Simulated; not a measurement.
# O8Cd4Sn2, a composed functional: a self-consistent calculation at fixed positions

Program: an electronic-structure code (development build), plane waves with its own PAW datasets. The cell is a slab in vacuum. It was generated, and needn't be a real material.

## Input

Lengths are in Å, energies in eV and positions fractional. Keys for the starting density, mixing and convergence are left out.

```yaml
crystal:
  lattice:
    - [11.765027, 0.0, 0.0]
    - [-0.005293, 5.628423, 0.0]
    - [0.0, 0.0, 19.20813923]
  atoms:
    - { symbol: O, position: [0.17901, 0.356604, 0.55001987] }
    - { symbol: O, position: [0.585581, 0.620753, 0.51876296] }
    - { symbol: O, position: [0.093996, 0.866778, 0.51866209] }
    - { symbol: O, position: [0.674155, 0.13719, 0.55747926] }
    - { symbol: Cd, position: [0.252455, 0.057362, 0.48543986] }
    - { symbol: Cd, position: [0.666578, 0.926305, 0.44700934] }
    - { symbol: Cd, position: [0.156137, 0.564389, 0.44252074] }
    - { symbol: Cd, position: [0.762245, 0.421421, 0.48155326] }
    - { symbol: Sn, position: [0.969028, 0.992941, 0.46417843] }
    - { symbol: Sn, position: [0.453426, 0.465263, 0.46573948] }
    - { symbol: O, position: [0.931923, 0.180205, 0.55126951] }
    - { symbol: O, position: [0.865599, 0.778055, 0.52267918] }
    - { symbol: O, position: [0.337516, 0.719707, 0.52804757] }
    - { symbol: O, position: [0.413241, 0.262043, 0.55610394] }
kpoints:
  mp_grid: { grid: [2, 3, 1], shift: [0.5, 0.5, 0.0] }
magnetization:
  spin_polarized: false
scf:
  occupations: { method: fermi_dirac, width: 0.104 }
  lower_state_search: "off"
hamiltonian:
  pseudopotentials: { kind: paw }
  xc: { exchange: { pbe: 0.25, rpw86: 0.75 }, correlation: pbe }
efield:
  axis: 3
  dipole_correction: true
basis:
  ecutwfc: 420
```

## Result

- Free energy: -49831.7734 eV per cell, -3559.4124 eV per atom (its zero depends on the PAW datasets)
- Energy extrapolated to zero smearing: -49831.4317 eV per cell
- Valence electrons: 156
- k-points at the start of the run: 3
- Spin: not polarised

Electrons near each atom are the smooth valence density's integral over a sphere (radii in Å: O 0.95, Cd 1.40, Sn 1.40). The spheres may overlap, only waves up to 11 Å⁻¹ are summed, and the values aren't ionic charges.

| Atom | Electrons |
|---|---|
| O 1 | 5.24 |
| O 2 | 5.44 |
| O 3 | 5.55 |
| O 4 | 5.21 |
| Cd 5 | 18.62 |
| Cd 6 | 18.50 |
| Cd 7 | 18.52 |
| Cd 8 | 18.47 |
| Sn 9 | 12.61 |
| Sn 10 | 12.23 |
| O 11 | 5.33 |
| O 12 | 5.40 |
| O 13 | 5.32 |
| O 14 | 5.29 |

Long-wave Fourier components of the smooth valence density, as its integral over the cell times exp(-iG·r), in electrons:

| h k l | d, Å | Re | Im |
|---|---|---|---|
| 0 0 1 | 19.208 | -149 | -11.8 |
| 1 0 0 | 11.765 | 3.42 | -2.23 |
| 1 0 1 | 10.033 | -2.90 | 0.91 |
| 1 0 -1 | 10.033 | -3.64 | 3.28 |
| 0 0 2 | 9.604 | 131 | 21.7 |
| 1 0 2 | 7.440 | 2.00 | 0.32 |
| 1 0 -2 | 7.440 | 3.71 | -3.76 |
| 0 0 3 | 6.403 | -104 | -28.2 |
| 2 0 0 | 5.883 | -28.8 | -16.6 |
| 0 1 0 | 5.628 | 2.53 | -1.89 |
| 2 0 1 | 5.625 | 19.5 | 19.2 |
| 2 0 -1 | 5.625 | 36.4 | 10.9 |
| 1 0 3 | 5.624 | -0.76 | -1.10 |
| 1 0 -3 | 5.624 | -3.81 | 3.57 |

This state isn't known to be the ground state.
